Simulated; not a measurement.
# YN2Au2, HSE06: a self-consistent calculation at fixed positions

Program: an electronic-structure code (development build), plane waves with its own PAW datasets. The cell is a known structure type with other elements put in, then strained and with its atoms displaced. It was generated, and needn't be a real material.

## Input

Lengths are in Å, energies in eV and positions fractional. Keys for the starting density, mixing and convergence are left out.

```yaml
crystal:
  lattice:
    - [-0.183548, 3.959274, 0.064047]
    - [4.081331, -0.183548, -0.032569]
    - [1.987904, 1.811146, -4.651778]
  atoms:
    - { symbol: "Y", position: [0.996365, 0.998468, 0.007867] }
    - { symbol: "N", position: [0.392914, 0.373624, 0.219236] }
    - { symbol: "N", position: [0.596323, 0.612686, 0.772712] }
    - { symbol: Au, position: [0.735663, 0.244426, 0.500993] }
    - { symbol: Au, position: [0.262121, 0.747134, 0.49735] }
kpoints:
  mp_grid: { grid: [3, 3, 2], shift: [0, 0, 0] }
magnetization:
  spin_polarized: false
scf:
  occupations: { method: methfessel_paxton, width: 0.1245 }
hamiltonian:
  pseudopotentials: { kind: paw }
  xc: hse06
basis:
  ecutwfc: 420
```

## Result

The hybrid ran on the mesh above. Its free energy and density were then corrected to a 5×5×4 mesh, by adding the change that a PBE run showed between the two meshes.

- Free energy: -30918.4648 eV per cell, -6183.6930 eV per atom (its zero depends on the PAW datasets)
- Valence electrons: 59
- k-points at the start of the run: 10
- Spin: not polarised

Electrons near each atom are the smooth valence density's integral over a sphere (radii in Å: Y 1.40, N 1.02, Au 1.40). The spheres may overlap, only waves up to 11 Å⁻¹ are summed, and the values aren't ionic charges.

| Atom | Electrons |
|---|---|
| Y 1 | 8.68 |
| N 2 | 4.51 |
| N 3 | 4.52 |
| Au 4 | 18.05 |
| Au 5 | 18.07 |

Long-wave Fourier components of the smooth valence density, as its integral over the cell times exp(-iG·r), in electrons:

| h k l | d, Å | Re | Im |
|---|---|---|---|
| 0 0 1 | 4.665 | -21.8 | -0.51 |
| 0 1 1 | 3.748 | 0.39 | -0.68 |
| 0 1 0 | 3.710 | 0.96 | -0.19 |
| 1 0 0 | 3.676 | -2.06 | -0.08 |
| 1 0 1 | 3.594 | 2.61 | -0.47 |
| 1 -1 0 | 2.970 | -11.4 | 0.46 |
| 1 1 1 | 2.712 | -10.6 | -0.30 |
| 1 -1 -1 | 2.545 | 25.6 | -0.28 |
| 0 1 2 | 2.488 | 6.18 | -0.15 |
| 1 0 -1 | 2.481 | 8.24 | 0.31 |
| 1 -1 1 | 2.468 | 23.6 | -0.41 |
| 0 1 -1 | 2.454 | 6.42 | 0.28 |
| 1 0 2 | 2.406 | 5.54 | -0.08 |
| 1 1 0 | 2.357 | 22.7 | 0.79 |

This state isn't known to be the ground state.
